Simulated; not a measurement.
# Ta2O5, PBE: a self-consistent calculation at fixed positions

Program: an electronic-structure code (development build), plane waves with its own PAW datasets. The cell is strained, with displaced atoms. It was generated, and needn't be a real material.

## Input

Lengths are in Å, energies in eV and positions fractional. Keys for the starting density, mixing and convergence are left out.

```yaml
crystal:
  lattice:
    - [2.58150176, 2.31077284, -0.0008008]
    - [2.58632868, -2.31614017, 0.0006608]
    - [1.80829623, -0.0001484, -5.50289036]
  atoms:
    - { symbol: Ta, position: [0.21894868, 0.19318803, 0.72514283] }
    - { symbol: Ta, position: [0.78527661, 0.77113209, 0.25921527] }
    - { symbol: O, position: [0.36509762, 0.02926032, 0.05127086] }
    - { symbol: O, position: [0.98063699, 0.64092704, 0.92609707] }
    - { symbol: O, position: [0.77281531, 0.40904489, 0.66753491] }
    - { symbol: O, position: [0.58639108, 0.22888207, 0.32155018] }
    - { symbol: O, position: [0.19214462, 0.81640871, 0.49657328] }
kpoints:
  mp_grid: { grid: [5, 5, 3], shift: [0.0, 0.0, 0.0] }
magnetization:
  spin_polarized: false
scf:
  occupations: { method: fermi_dirac }
  lower_state_search: "off"
hamiltonian:
  pseudopotentials: { kind: paw }
  xc: pbe
basis:
  ecutwfc: 420
```

## Result

- Free energy: -22702.3320 eV per cell, -3243.1903 eV per atom (its zero depends on the PAW datasets)
- Energy extrapolated to zero smearing: -22702.3311 eV per cell
- Valence electrons: 56
- k-points at the start of the run: 38
- Spin: not polarised

Electrons near each atom are the smooth valence density's integral over a sphere (radii in Å: Ta 1.40, O 0.95). The spheres may overlap, only waves up to 11 Å⁻¹ are summed, and the values aren't ionic charges.

| Atom | Electrons |
|---|---|
| Ta 1 | 12.18 |
| Ta 2 | 12.02 |
| O 3 | 5.79 |
| O 4 | 5.80 |
| O 5 | 6.01 |
| O 6 | 6.00 |
| O 7 | 5.84 |

Long-wave Fourier components of the smooth valence density, as its integral over the cell times exp(-iG·r), in electrons:

| h k l | d, Å | Re | Im |
|---|---|---|---|
| 0 0 1 | 5.503 | -2.54 | 0.35 |
| 0 1 0 | 3.371 | 3.71 | 0.27 |
| 1 0 0 | 3.364 | 2.85 | -0.33 |
| 0 1 1 | 3.195 | 10.4 | -3.28 |
| 1 0 1 | 3.190 | 10.7 | 5.87 |
| 0 0 2 | 2.751 | -5.86 | -0.42 |
| 0 1 -1 | 2.634 | -6.31 | 6.65 |
| 1 0 -1 | 2.630 | -7.25 | -7.32 |
| 1 1 1 | 2.559 | -1.21 | 1.01 |
| 1 1 0 | 2.455 | -7.62 | -0.79 |
| 0 1 2 | 2.397 | -1.68 | 6.40 |
| 1 0 2 | 2.396 | -0.92 | -7.63 |
| 1 -1 0 | 2.313 | -2.08 | -15.6 |
| 1 1 2 | 2.205 | -3.78 | 0.11 |

This state isn't known to be the ground state.
